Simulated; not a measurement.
# Nd3Pd3Tl3, PBE: a self-consistent calculation at fixed positions

Program: an electronic-structure code (development build), plane waves with its own PAW datasets. The cell is a known structure type with other elements put in, then strained and with its atoms displaced. It was generated, and needn't be a real material.

## Input

Lengths are in Å, energies in eV and positions fractional. Keys for the starting density, mixing and convergence are left out.

```yaml
crystal:
  lattice:
    - [3.917465, 6.586594, 0.028377]
    - [-4.060183, 6.668993, -0.263336]
    - [0.141923, -0.065998, 3.913961]
  atoms:
    - { symbol: Nd, position: [0.579404, 0.421071, 0.490464] }
    - { symbol: Nd, position: [0.42384, 0.999325, 0.515296] }
    - { symbol: Nd, position: [0.012323, 0.564406, 0.498604] }
    - { symbol: Pd, position: [0.999132, 0.013261, 0.517356] }
    - { symbol: Tl, position: [0.253588, 0.738046, 0.01671] }
    - { symbol: Tl, position: [0.761349, 0.011104, 0.987698] }
    - { symbol: Tl, position: [0.995857, 0.257097, 0.996699] }
    - { symbol: Pd, position: [0.341015, 0.331894, 0.975501] }
    - { symbol: Pd, position: [0.673307, 0.662204, 0.97284] }
kpoints:
  mp_grid: { grid: [3, 3, 5], shift: [0.5, 0.0, 0.5] }
magnetization:
  spin_polarized: false
scf:
  occupations: { method: fermi_dirac }
  lower_state_search: "off"
hamiltonian:
  pseudopotentials: { kind: paw }
  xc: pbe
basis:
  ecutwfc: 420
```

## Result

- Free energy: -77244.1134 eV per cell, -8582.6793 eV per atom (its zero depends on the PAW datasets)
- Energy extrapolated to zero smearing: -77243.1864 eV per cell
- Valence electrons: 135
- k-points at the start of the run: 23
- Spin: not polarised

Electrons near each atom are the smooth valence density's integral over a sphere (radii in Å: Nd 1.40, Pd 1.40, Tl 1.40). The spheres may overlap, only waves up to 11 Å⁻¹ are summed, and the values aren't ionic charges.

| Atom | Electrons |
|---|---|
| Nd 1 | 11.58 |
| Nd 2 | 11.53 |
| Nd 3 | 11.56 |
| Pd 4 | 17.45 |
| Tl 5 | 11.43 |
| Tl 6 | 11.46 |
| Tl 7 | 11.51 |
| Pd 8 | 17.37 |
| Pd 9 | 17.31 |

Long-wave Fourier components of the smooth valence density, as its integral over the cell times exp(-iG·r), in electrons:

| h k l | d, Å | Re | Im |
|---|---|---|---|
| 0 1 0 | 6.882 | 0.19 | -3.42 |
| 1 0 0 | 6.766 | 2.74 | 0.41 |
| 1 1 0 | 6.624 | 3.91 | -0.41 |
| 1 -1 0 | 3.980 | 21.0 | 3.97 |
| 0 0 1 | 3.905 | 14.0 | 6.17 |
| 1 2 0 | 3.893 | 23.5 | 0.65 |
| 2 1 0 | 3.830 | 23.1 | -2.94 |
| 0 1 -1 | 3.519 | -13.5 | -0.36 |
| 1 0 1 | 3.449 | -12.7 | 0.34 |
| 0 2 0 | 3.441 | 9.49 | -3.23 |
| 1 1 -1 | 3.414 | -10.7 | 4.08 |
| 2 0 0 | 3.383 | 8.28 | 1.78 |
| 1 0 -1 | 3.319 | -10.2 | 1.87 |
| 1 1 1 | 3.315 | -10.2 | -0.70 |

This state isn't known to be the ground state.
